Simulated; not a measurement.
# SrSnAg2Se4, PBE: a self-consistent calculation at fixed positions

Program: an electronic-structure code (development build), plane waves with its own PAW datasets. The cell is disordered. It was generated, and needn't be a real material.

## Input

Lengths are in Å, energies in eV and positions fractional. Keys for the starting density, mixing and convergence are left out.

```yaml
crystal:
  lattice:
    - [5.632759, 0.171566, 1.566651]
    - [0.705706, 6.508126, -0.163321]
    - [0.723115, 0.110129, 6.869139]
  atoms:
    - { symbol: Sr, position: [0.297283, 0.036756, 0.452679] }
    - { symbol: Sn, position: [0.796256, 0.323517, 0.358084] }
    - { symbol: Ag, position: [0.746944, 0.042288, 0.904605] }
    - { symbol: Ag, position: [0.380087, 0.593422, 0.736199] }
    - { symbol: Se, position: [0.20325, 0.101731, 0.988224] }
    - { symbol: Se, position: [0.409697, 0.558265, 0.219174] }
    - { symbol: Se, position: [0.957306, 0.733001, 0.149429] }
    - { symbol: Se, position: [0.902295, 0.456369, 0.730408] }
kpoints:
  mp_grid: { grid: [4, 3, 3], shift: [0.5, 0.5, 0.0] }
magnetization:
  spin_polarized: false
scf:
  occupations: { method: fermi_dirac }
  lower_state_search: "off"
hamiltonian:
  pseudopotentials: { kind: paw }
  xc: pbe
basis:
  ecutwfc: 420
```

## Result

- Free energy: -46626.6037 eV per cell, -5828.3255 eV per atom (its zero depends on the PAW datasets)
- Energy extrapolated to zero smearing: -46626.5322 eV per cell
- Valence electrons: 126
- k-points at the start of the run: 18
- Spin: not polarised

Electrons near each atom are the smooth valence density's integral over a sphere (radii in Å: Sr 1.40, Sn 1.40, Ag 1.40, Se 1.40). The spheres may overlap, only waves up to 11 Å⁻¹ are summed, and the values aren't ionic charges.

| Atom | Electrons |
|---|---|
| Sr 1 | 7.91 |
| Sn 2 | 12.02 |
| Ag 3 | 17.80 |
| Ag 4 | 17.79 |
| Se 5 | 14.79 |
| Se 6 | 14.71 |
| Se 7 | 14.68 |
| Se 8 | 14.75 |

Long-wave Fourier components of the smooth valence density, as its integral over the cell times exp(-iG·r), in electrons:

| h k l | d, Å | Re | Im |
|---|---|---|---|
| 0 1 0 | 6.489 | -13.0 | -0.60 |
| 0 0 1 | 6.417 | 21.7 | 4.60 |
| 1 0 0 | 5.390 | 5.95 | 0.02 |
| 1 0 1 | 5.178 | 5.92 | -0.91 |
| 0 1 -1 | 4.676 | 14.2 | 5.91 |
| 0 1 1 | 4.457 | 24.8 | 3.13 |
| 1 1 0 | 4.452 | 18.8 | -2.95 |
| 1 1 1 | 4.240 | 1.66 | 13.3 |
| 1 -1 0 | 3.896 | -3.03 | 7.04 |
| 1 -1 1 | 3.879 | -3.74 | -6.62 |
| 1 0 -1 | 3.533 | 10.4 | 1.45 |
| 1 0 2 | 3.357 | -8.25 | -10.1 |
| 1 1 -1 | 3.264 | -8.40 | 19.7 |
| 0 2 0 | 3.244 | 26.1 | -29.4 |

This state isn't known to be the ground state.
